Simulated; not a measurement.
# Cs4S6, r2SCAN: a self-consistent calculation at fixed positions

Program: an electronic-structure code (development build), plane waves with its own PAW datasets. The cell is a known structure type with other elements put in, at an estimated volume. It was generated, and needn't be a real material.

## Input

Lengths are in Å, energies in eV and positions fractional. Keys for the starting density, mixing and convergence are left out.

```yaml
crystal:
  lattice:
    - [3.828762, 5.291841, 0.0]
    - [3.828762, -5.291841, 0.0]
    - [0.0, 0.0, -7.775468]
  atoms:
    - { symbol: Cs, position: [0.0982, 0.9018, 0.0481] }
    - { symbol: Cs, position: [0.9018, 0.0982, 0.5481] }
    - { symbol: S, position: [0.7883, 0.2117, 0.0] }
    - { symbol: S, position: [0.2117, 0.7883, 0.5] }
    - { symbol: S, position: [0.0736, 0.4014, 0.1727] }
    - { symbol: S, position: [0.9264, 0.5986, 0.6727] }
    - { symbol: S, position: [0.5986, 0.9264, 0.1727] }
    - { symbol: S, position: [0.4014, 0.0736, 0.6727] }
    - { symbol: Cs, position: [0.5777, 0.4223, 0.3295] }
    - { symbol: Cs, position: [0.4223, 0.5777, 0.8295] }
kpoints:
  mp_grid: { grid: [3, 3, 3], shift: [0.5, 0.5, 0.0] }
magnetization:
  spin_polarized: false
scf:
  occupations: { method: gaussian, width: 0.2063 }
  lower_state_search: "off"
hamiltonian:
  pseudopotentials: { kind: paw }
  xc: r2scan
basis:
  ecutwfc: 500
```

## Result

- Free energy: -28187.1055 eV per cell, -2818.7105 eV per atom (its zero depends on the PAW datasets)
- Energy extrapolated to zero smearing: -28187.1054 eV per cell
- Valence electrons: 72
- k-points at the start of the run: 8
- Spin: not polarised

Electrons near each atom are the smooth valence density's integral over a sphere (radii in Å: Cs 1.40, S 1.32). The spheres may overlap, only waves up to 11 Å⁻¹ are summed, and the values aren't ionic charges.

| Atom | Electrons |
|---|---|
| Cs 1 | 6.72 |
| Cs 2 | 6.72 |
| S 3 | 5.13 |
| S 4 | 5.13 |
| S 5 | 5.21 |
| S 6 | 5.21 |
| S 7 | 5.21 |
| S 8 | 5.21 |
| Cs 9 | 6.70 |
| Cs 10 | 6.70 |

Long-wave Fourier components of the smooth valence density, as its integral over the cell times exp(-iG·r), in electrons:

| h k l | d, Å | Re | Im |
|---|---|---|---|
| 0 1 0 | 6.204 | 2.37 | 0.00 |
| 1 0 0 | 6.204 | 2.37 | 0.00 |
| 1 -1 0 | 5.292 | -6.14 | 0.00 |
| 0 1 1 | 4.849 | -3.78 | -0.02 |
| 0 1 -1 | 4.849 | 3.78 | -0.02 |
| 1 0 1 | 4.849 | 3.78 | 0.02 |
| 1 0 -1 | 4.849 | -3.78 | 0.02 |
| 1 -1 1 | 4.375 | 2.48 | 5.34 |
| 1 -1 -1 | 4.375 | -2.48 | 5.34 |
| 0 0 2 | 3.888 | 1.36 | -9.93 |
| 1 1 0 | 3.829 | 10.1 | 0.00 |
| 0 1 2 | 3.294 | 9.13 | -8.82 |
| 0 1 -2 | 3.294 | 9.13 | 8.82 |
| 1 0 2 | 3.294 | 9.13 | -8.82 |

This state isn't known to be the ground state.
